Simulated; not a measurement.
# Fe8Ti4, r2SCAN: a self-consistent calculation at fixed positions

Program: an electronic-structure code (development build), plane waves with its own PAW datasets. The cell is a known structure type with other elements put in, then strained and with its atoms displaced. It was generated, and needn't be a real material.

## Input

Lengths are in Å, energies in eV and positions fractional. Keys for the starting density, mixing and convergence are left out.

```yaml
crystal:
  lattice:
    - [2.299448, 4.132553, 0.156347]
    - [-2.322414, 4.145812, 0.128462]
    - [0.045799, 0.270074, 7.551387]
  atoms:
    - { symbol: Fe, position: [0.999506, 0.999098, 0.992985] }
    - { symbol: Fe, position: [0.992289, 0.017603, 0.505908] }
    - { symbol: Fe, position: [0.826303, 0.829955, 0.242844] }
    - { symbol: Fe, position: [0.169476, 0.657901, 0.750431] }
    - { symbol: Fe, position: [0.347417, 0.826417, 0.257502] }
    - { symbol: Fe, position: [0.174051, 0.175398, 0.750986] }
    - { symbol: Fe, position: [0.828102, 0.326781, 0.258721] }
    - { symbol: Fe, position: [0.660627, 0.161418, 0.747447] }
    - { symbol: Ti, position: [0.335493, 0.336092, 0.070104] }
    - { symbol: Ti, position: [0.673382, 0.667723, 0.563236] }
    - { symbol: Ti, position: [0.342315, 0.330202, 0.431164] }
    - { symbol: Ti, position: [0.679605, 0.661599, 0.940249] }
kpoints:
  mp_grid: { grid: [5, 5, 3], shift: [0.0, 0.0, 0.0] }
magnetization:
  spin_polarized: false
scf:
  occupations: { method: fermi_dirac, width: 0.0212 }
  lower_state_search: "off"
hamiltonian:
  pseudopotentials: { kind: paw }
  xc: r2scan
basis:
  ecutwfc: 500
```

## Result

- Free energy: -45902.7588 eV per cell, -3825.2299 eV per atom (its zero depends on the PAW datasets)
- Energy extrapolated to zero smearing: -45902.7477 eV per cell
- Valence electrons: 176
- k-points at the start of the run: 38
- Spin: not polarised

Electrons near each atom are the smooth valence density's integral over a sphere (radii in Å: Fe 1.40, Ti 1.40). The spheres may overlap, only waves up to 11 Å⁻¹ are summed, and the values aren't ionic charges.

| Atom | Electrons |
|---|---|
| Fe 1 | 16.39 |
| Fe 2 | 16.48 |
| Fe 3 | 16.40 |
| Fe 4 | 16.44 |
| Fe 5 | 16.41 |
| Fe 6 | 16.43 |
| Fe 7 | 16.48 |
| Fe 8 | 16.50 |
| Ti 9 | 11.07 |
| Ti 10 | 11.07 |
| Ti 11 | 11.11 |
| Ti 12 | 11.07 |

Long-wave Fourier components of the smooth valence density, as its integral over the cell times exp(-iG·r), in electrons:

| h k l | d, Å | Re | Im |
|---|---|---|---|
| 0 0 1 | 7.537 | -0.92 | 0.27 |
| 1 1 0 | 4.131 | 18.8 | 1.25 |
| 0 1 0 | 4.044 | 20.3 | -1.86 |
| 1 0 0 | 4.023 | 19.1 | 1.98 |
| 0 0 2 | 3.769 | -28.0 | 1.10 |
| 1 1 1 | 3.735 | -13.1 | 1.24 |
| 1 0 1 | 3.617 | 12.9 | 2.24 |
| 0 1 1 | 3.599 | 10.8 | 3.01 |
| 0 1 -1 | 3.529 | -11.2 | 1.49 |
| 1 1 -1 | 3.520 | 10.7 | 3.05 |
| 1 0 -1 | 3.485 | -10.9 | -3.01 |
| 1 1 2 | 2.887 | 6.84 | -0.28 |
| 1 0 2 | 2.814 | 5.57 | 1.64 |
| 0 1 2 | 2.790 | 3.47 | -0.45 |

This state isn't known to be the ground state.
